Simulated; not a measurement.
# CaGaHSn, PBE: a self-consistent calculation at fixed positions

Program: an electronic-structure code (development build), plane waves with its own PAW datasets. The cell is a known structure type with other elements put in, then strained and with its atoms displaced. It was generated, and needn't be a real material.

## Input

Lengths are in Å, energies in eV and positions fractional. Keys for the starting density, mixing and convergence are left out.

```yaml
crystal:
  lattice:
    - [2.236845, 3.782125, -0.123725]
    - [-2.201721, 3.761847, -0.101457]
    - [-0.026599, -0.15529, 5.275682]
  atoms:
    - { symbol: Ca, position: [0.979088, 0.029797, 0.009205] }
    - { symbol: Ga, position: [0.662255, 0.684526, 0.541418] }
    - { symbol: H, position: [0.653614, 0.677379, 0.912862] }
    - { symbol: Sn, position: [0.322052, 0.320331, 0.440841] }
kpoints:
  mp_grid: { grid: [5, 5, 4], shift: [0.0, 0.5, 0.0] }
magnetization:
  spin_polarized: false
scf:
  occupations: { method: fermi_dirac, width: 0.1157 }
  lower_state_search: "off"
hamiltonian:
  pseudopotentials: { kind: paw }
  xc: pbe
basis:
  ecutwfc: 420
```

## Result

- Free energy: -11641.1018 eV per cell, -2910.2754 eV per atom (its zero depends on the PAW datasets)
- Energy extrapolated to zero smearing: -11641.0984 eV per cell
- Valence electrons: 38
- k-points at the start of the run: 51
- Spin: not polarised

Electrons near each atom are the smooth valence density's integral over a sphere (radii in Å: Ca 1.40, Ga 1.40, H 0.66, Sn 1.40). The spheres may overlap, only waves up to 11 Å⁻¹ are summed, and the values aren't ionic charges.

| Atom | Electrons |
|---|---|
| Ca 1 | 8.32 |
| Ga 2 | 12.13 |
| H 3 | 0.61 |
| Sn 4 | 12.45 |

Long-wave Fourier components of the smooth valence density, as its integral over the cell times exp(-iG·r), in electrons:

| h k l | d, Å | Re | Im |
|---|---|---|---|
| 0 0 1 | 5.269 | -13.0 | -1.27 |
| 1 0 0 | 3.839 | -3.61 | 1.37 |
| 0 1 0 | 3.809 | -2.20 | -0.05 |
| 1 1 0 | 3.767 | -5.80 | -1.81 |
| 1 0 -1 | 3.161 | 18.7 | 1.21 |
| 1 1 -1 | 3.154 | 10.9 | 0.25 |
| 0 1 -1 | 3.119 | 17.7 | -1.47 |
| 0 1 1 | 3.056 | 6.77 | -1.77 |
| 1 0 1 | 3.047 | 8.20 | 0.20 |
| 1 1 1 | 2.982 | 19.4 | 0.47 |
| 0 0 2 | 2.634 | 17.9 | 0.65 |
| 1 1 -2 | 2.221 | 3.35 | -1.30 |
| 1 -1 0 | 2.219 | 17.7 | 2.35 |
| 1 0 -2 | 2.212 | -7.74 | 2.95 |

This state isn't known to be the ground state.
